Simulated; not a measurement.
# Pt4Ge4, a composed functional: a self-consistent calculation at fixed positions

Program: an electronic-structure code (development build), plane waves with its own PAW datasets. The cell is a known structure type with other elements put in, then strained and with its atoms displaced. It was generated, and needn't be a real material.

## Input

Lengths are in Å, energies in eV and positions fractional. Keys for the starting density, mixing and convergence are left out.

```yaml
crystal:
  lattice:
    - [4.858377, -0.012698, -0.005057]
    - [-0.012643, 4.782062, -0.030273]
    - [2.290869, -0.038993, 5.235784]
  atoms:
    - { symbol: Pt, position: [0.183754, 0.872978, 0.100332] }
    - { symbol: Pt, position: [0.298067, 0.378957, 0.369963] }
    - { symbol: Pt, position: [0.804708, 0.203851, 0.90215] }
    - { symbol: Pt, position: [0.66393, 0.6501, 0.602499] }
    - { symbol: Ge, position: [0.23413, 0.886696, 0.594877] }
    - { symbol: Ge, position: [0.274386, 0.361947, 0.896223] }
    - { symbol: Ge, position: [0.807691, 0.104685, 0.380704] }
    - { symbol: Ge, position: [0.6949, 0.666767, 0.120899] }
kpoints:
  mp_grid: { grid: [4, 4, 4], shift: [0.5, 0.5, 0.0] }
magnetization:
  spin_polarized: false
scf:
  occupations: { method: fermi_dirac }
  lower_state_search: "off"
hamiltonian:
  pseudopotentials: { kind: paw }
  xc: { exchange: b88, correlation: lyp }
basis:
  ecutwfc: 420
```

## Result

- Free energy: -67414.8890 eV per cell, -8426.8611 eV per atom (its zero depends on the PAW datasets)
- Energy extrapolated to zero smearing: -67414.8424 eV per cell
- Valence electrons: 128
- k-points at the start of the run: 32
- Spin: not polarised

Electrons near each atom are the smooth valence density's integral over a sphere (radii in Å: Pt 1.40, Ge 1.40). The spheres may overlap, only waves up to 11 Å⁻¹ are summed, and the values aren't ionic charges.

| Atom | Electrons |
|---|---|
| Pt 1 | 17.38 |
| Pt 2 | 17.18 |
| Pt 3 | 17.20 |
| Pt 4 | 17.22 |
| Ge 5 | 13.20 |
| Ge 6 | 13.37 |
| Ge 7 | 13.53 |
| Ge 8 | 13.38 |

Long-wave Fourier components of the smooth valence density, as its integral over the cell times exp(-iG·r), in electrons:

| h k l | d, Å | Re | Im |
|---|---|---|---|
| 0 0 1 | 5.238 | 1.62 | -4.57 |
| 0 1 0 | 4.782 | -0.06 | -0.08 |
| 1 0 0 | 4.453 | -1.42 | -2.22 |
| 1 0 1 | 4.361 | 4.76 | -2.03 |
| 0 1 -1 | 3.554 | -2.70 | -2.89 |
| 0 1 1 | 3.509 | 2.66 | -8.05 |
| 1 1 0 | 3.259 | 15.7 | -6.73 |
| 1 -1 0 | 3.258 | 17.9 | 5.66 |
| 1 -1 1 | 3.239 | -5.32 | -9.70 |
| 1 1 1 | 3.206 | 12.6 | -0.04 |
| 1 0 -1 | 2.873 | 7.04 | 2.18 |
| 1 0 2 | 2.799 | 1.69 | 4.25 |
| 0 0 2 | 2.619 | 14.8 | 0.55 |
| 1 1 -1 | 2.470 | -6.78 | 0.33 |

This state isn't known to be the ground state.
